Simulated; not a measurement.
# Ba2Zn2F8, PBE: a self-consistent calculation at fixed positions

Program: an electronic-structure code (development build), plane waves with its own PAW datasets. The cell is a slab in vacuum. It was generated, and needn't be a real material.

## Input

Lengths are in Å, energies in eV and positions fractional. Keys for the starting density, mixing and convergence are left out.

```yaml
crystal:
  lattice:
    - [5.872143, 0.0, 0.0]
    - [-0.033543, 4.224474, 0.0]
    - [0.0, 0.0, 23.43376483]
  atoms:
    - { symbol: Ba, position: [0.538505, 0.063029, 0.39987216] }
    - { symbol: Ba, position: [0.03669, 0.568352, 0.52811353] }
    - { symbol: Zn, position: [0.007779, 0.552552, 0.3640317] }
    - { symbol: Zn, position: [0.508995, 0.079493, 0.5668984] }
    - { symbol: F, position: [0.808679, 0.571814, 0.43586243] }
    - { symbol: F, position: [0.306247, 0.066048, 0.50063088] }
    - { symbol: F, position: [0.273745, 0.551689, 0.41126877] }
    - { symbol: F, position: [0.766852, 0.067943, 0.51905599] }
    - { symbol: F, position: [0.678394, 0.118778, 0.64198876] }
    - { symbol: F, position: [0.181708, 0.076157, 0.60052707] }
    - { symbol: F, position: [0.968562, 0.067317, 0.35801124] }
    - { symbol: F, position: [0.494879, 0.572708, 0.57925022] }
kpoints:
  mp_grid: { grid: [3, 4, 1], shift: [0.0, 0.0, 0.0] }
magnetization:
  spin_polarized: false
scf:
  occupations: { method: fermi_dirac }
hamiltonian:
  pseudopotentials: { kind: paw }
  xc: pbe
basis:
  ecutwfc: 420
```

## Result

- Free energy: -25012.8858 eV per cell, -2084.4072 eV per atom (its zero depends on the PAW datasets)
- Energy extrapolated to zero smearing: -25012.7609 eV per cell
- Valence electrons: 100
- k-points at the start of the run: 7
- Spin: not polarised

Electrons near each atom are the smooth valence density's integral over a sphere (radii in Å: Ba 1.40, Zn 1.40, F 0.96). The spheres may overlap, only waves up to 11 Å⁻¹ are summed, and the values aren't ionic charges.

| Atom | Electrons |
|---|---|
| Ba 1 | 7.32 |
| Ba 2 | 7.34 |
| Zn 3 | 11.36 |
| Zn 4 | 11.68 |
| F 5 | 6.71 |
| F 6 | 6.72 |
| F 7 | 6.72 |
| F 8 | 6.73 |
| F 9 | 6.50 |
| F 10 | 6.63 |
| F 11 | 6.67 |
| F 12 | 6.65 |

Long-wave Fourier components of the smooth valence density, as its integral over the cell times exp(-iG·r), in electrons:

| h k l | d, Å | Re | Im |
|---|---|---|---|
| 0 0 1 | 23.434 | -82.9 | -5.96 |
| 0 0 2 | 11.717 | 41.8 | 5.22 |
| 0 0 3 | 7.811 | 0.35 | 3.42 |
| 1 0 0 | 5.872 | -0.20 | 1.16 |
| 0 0 4 | 5.858 | -23.6 | -14.8 |
| 1 0 1 | 5.696 | 1.85 | -16.2 |
| 1 0 -1 | 5.696 | 3.99 | 16.4 |
| 1 0 2 | 5.250 | -7.80 | 19.9 |
| 1 0 -2 | 5.250 | -8.50 | -24.7 |
| 1 0 3 | 4.694 | 11.9 | -12.4 |
| 1 0 -3 | 4.694 | 7.56 | 18.1 |
| 0 0 5 | 4.687 | 23.1 | 21.8 |
| 0 1 0 | 4.224 | 9.49 | -8.62 |
| 0 1 1 | 4.157 | -1.34 | 18.9 |

This state isn't known to be the ground state.
